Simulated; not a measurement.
# Hg8I4O4, r2SCAN: a self-consistent calculation at fixed positions

Program: an electronic-structure code (development build), plane waves with its own PAW datasets. The cell is a known structure type with other elements put in, at an estimated volume, with no exact symmetry. It was generated, and needn't be a real material.

## Input

Lengths are in Å, energies in eV and positions fractional. Keys for the starting density, mixing and convergence are left out.

```yaml
crystal:
  lattice:
    - [0.10156008, 6.81985322, -0.10194181]
    - [8.5151321, -3.28188126, -0.17235526]
    - [1.47902362, 0.1154705, -6.48095172]
  atoms:
    - { symbol: Hg, position: [0.75387, 0.852833, 0.793294] }
    - { symbol: Hg, position: [0.92798, 0.137262, 0.728197] }
    - { symbol: Hg, position: [0.243951, 0.148148, 0.226064] }
    - { symbol: Hg, position: [0.101751, 0.870849, 0.249338] }
    - { symbol: Hg, position: [0.339888, 0.49295, 0.773659] }
    - { symbol: Hg, position: [0.868646, 0.506649, 0.698461] }
    - { symbol: Hg, position: [0.66534, 0.498864, 0.212746] }
    - { symbol: Hg, position: [0.148495, 0.477704, 0.301345] }
    - { symbol: I, position: [0.461218, 0.240291, 0.67956] }
    - { symbol: I, position: [0.228424, 0.753166, 0.810347] }
    - { symbol: I, position: [0.517577, 0.740006, 0.327599] }
    - { symbol: I, position: [0.788404, 0.243606, 0.178167] }
    - { symbol: O, position: [0.644338, 0.593463, 0.860301] }
    - { symbol: O, position: [0.045668, 0.407255, 0.627945] }
    - { symbol: O, position: [0.334446, 0.399659, 0.151034] }
    - { symbol: O, position: [0.943034, 0.591971, 0.347406] }
kpoints:
  mp_grid: { grid: [3, 2, 3], shift: [0.5, 0.0, 0.0] }
magnetization:
  spin_polarized: false
scf:
  occupations: { method: fermi_dirac }
  lower_state_search: "off"
hamiltonian:
  pseudopotentials: { kind: paw }
  xc: r2scan
basis:
  ecutwfc: 500
```

## Result

- Free energy: -143000.7036 eV per cell, -8937.5440 eV per atom (its zero depends on the PAW datasets)
- Energy extrapolated to zero smearing: -143000.7033 eV per cell
- Valence electrons: 252
- k-points at the start of the run: 10
- Spin: not polarised

Electrons near each atom are the smooth valence density's integral over a sphere (radii in Å: Hg 1.40, I 1.40, O 0.95). The spheres may overlap, only waves up to 11 Å⁻¹ are summed, and the values aren't ionic charges.

| Atom | Electrons |
|---|---|
| Hg 1 | 18.68 |
| Hg 2 | 18.65 |
| Hg 3 | 18.76 |
| Hg 4 | 18.66 |
| Hg 5 | 18.64 |
| Hg 6 | 18.95 |
| Hg 7 | 18.66 |
| Hg 8 | 18.94 |
| I 9 | 15.13 |
| I 10 | 15.15 |
| I 11 | 15.15 |
| I 12 | 15.16 |
| O 13 | 5.62 |
| O 14 | 5.81 |
| O 15 | 5.70 |
| O 16 | 5.67 |

Long-wave Fourier components of the smooth valence density, as the integral over the cell of the density times exp(-iG·r), in electrons:

| h k l | d, Å | Re | Im |
|---|---|---|---|
| 0 1 0 | 8.300 | -45.2 | -3.67 |
| 0 0 1 | 6.438 | -1.04 | -0.47 |
| 1 0 0 | 6.354 | 16.0 | -6.00 |
| 1 -1 0 | 6.256 | 14.4 | 3.16 |
| 0 1 1 | 5.833 | 3.14 | 3.34 |
| 1 0 1 | 4.825 | -28.6 | 3.88 |
| 1 -1 -1 | 4.645 | 37.2 | -2.54 |
| 0 1 -1 | 4.569 | 11.7 | 2.00 |
| 1 -1 1 | 4.344 | -13.7 | -2.90 |
| 1 1 0 | 4.343 | 10.0 | -5.47 |
| 1 0 -1 | 4.271 | 12.6 | 3.78 |
| 1 -2 0 | 4.250 | 18.4 | -1.13 |
| 0 2 0 | 4.150 | 6.48 | 1.24 |
| 1 1 1 | 4.018 | -9.65 | -1.02 |

This state isn't known to be the ground state.
